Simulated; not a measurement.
# Ta4Te12Fe4, a composed functional: a self-consistent calculation at fixed positions

Program: an electronic-structure code (development build), plane waves with its own PAW datasets. The cell is disordered. It was generated, and needn't be a real material.

## Input

Lengths are in Å, energies in eV and positions fractional. Keys for the starting density, mixing and convergence are left out.

```yaml
crystal:
  lattice:
    - [8.327133, 0.499643, -0.26945]
    - [0.69574, 8.2532, 0.980168]
    - [0.684708, 2.565052, 7.930176]
  atoms:
    - { symbol: Ta, position: [0.705972, 0.689982, 0.276302] }
    - { symbol: Ta, position: [0.317919, 0.616999, 0.326884] }
    - { symbol: Ta, position: [0.064371, 0.268776, 0.879237] }
    - { symbol: Ta, position: [0.125034, 0.037954, 0.637652] }
    - { symbol: Te, position: [0.292851, 0.690243, 0.927373] }
    - { symbol: Te, position: [0.457922, 0.733598, 0.593605] }
    - { symbol: Te, position: [0.417156, 0.367668, 0.845495] }
    - { symbol: Te, position: [0.706273, 0.066704, 0.271204] }
    - { symbol: Te, position: [0.504472, 0.248383, 0.563818] }
    - { symbol: Te, position: [0.735999, 0.438571, 0.679867] }
    - { symbol: Te, position: [0.098208, 0.429356, 0.188385] }
    - { symbol: Te, position: [0.729118, 0.060865, 0.913743] }
    - { symbol: Te, position: [0.841685, 0.57612, 0.928937] }
    - { symbol: Te, position: [0.024347, 0.839368, 0.08475] }
    - { symbol: Te, position: [0.710439, 0.911561, 0.655675] }
    - { symbol: Te, position: [0.555222, 0.433495, 0.128228] }
    - { symbol: Fe, position: [0.831217, 0.287749, 0.423303] }
    - { symbol: Fe, position: [0.053502, 0.046664, 0.28043] }
    - { symbol: Fe, position: [0.362293, 0.146501, 0.318587] }
    - { symbol: Fe, position: [0.414383, 0.987126, 0.074238] }
kpoints:
  mp_grid: { grid: [2, 3, 3], shift: [0.5, 0.0, 0.0] }
magnetization:
  spin_polarized: false
scf:
  occupations: { method: fermi_dirac }
  lower_state_search: "off"
hamiltonian:
  pseudopotentials: { kind: paw }
  xc: { exchange: { rpw86: 0.59, slater: 0.41 }, correlation: pbe }
basis:
  ecutwfc: 420
```

## Result

- Free energy: -140244.4836 eV per cell, -7012.2242 eV per atom (its zero depends on the PAW datasets)
- Energy extrapolated to zero smearing: -140243.9454 eV per cell
- Valence electrons: 308
- k-points at the start of the run: 9
- Spin: not polarised

Electrons near each atom are the smooth valence density's integral over a sphere (radii in Å: Ta 1.40, Te 1.40, Fe 1.40). The spheres may overlap, only waves up to 11 Å⁻¹ are summed, and the values aren't ionic charges.

| Atom | Electrons |
|---|---|
| Ta 1 | 10.72 |
| Ta 2 | 10.75 |
| Ta 3 | 10.70 |
| Ta 4 | 10.64 |
| Te 5 | 14.16 |
| Te 6 | 14.09 |
| Te 7 | 14.13 |
| Te 8 | 14.08 |
| Te 9 | 14.08 |
| Te 10 | 14.15 |
| Te 11 | 14.05 |
| Te 12 | 14.12 |
| Te 13 | 14.12 |
| Te 14 | 14.07 |
| Te 15 | 14.10 |
| Te 16 | 14.12 |
| Fe 17 | 15.22 |
| Fe 18 | 15.13 |
| Fe 19 | 15.22 |
| Fe 20 | 15.08 |

Long-wave Fourier components of the smooth valence density, as the integral over the cell of the density times exp(-iG·r), in electrons:

| h k l | d, Å | Re | Im |
|---|---|---|---|
| 1 0 0 | 8.265 | -25.8 | 15.8 |
| 0 0 1 | 7.582 | 17.6 | -21.9 |
| 0 1 0 | 7.507 | 9.87 | -25.1 |
| 0 1 1 | 6.987 | -17.8 | 4.24 |
| 1 1 0 | 5.925 | 18.1 | -0.22 |
| 1 1 1 | 5.695 | -5.25 | 24.8 |
| 1 0 1 | 5.621 | 0.71 | -28.2 |
| 1 0 -1 | 5.554 | 32.4 | -2.17 |
| 1 -1 0 | 5.250 | 0.88 | -1.39 |
| 1 -1 -1 | 5.037 | -1.54 | -9.62 |
| 0 1 -1 | 4.481 | -4.02 | 33.8 |
| 0 1 2 | 4.152 | 22.2 | 2.03 |
| 2 0 0 | 4.133 | -5.54 | 8.04 |
| 0 2 1 | 4.115 | 4.80 | -7.97 |

This state isn't known to be the ground state. Spin polarisation was switched off, and a magnetic state may lie much lower.
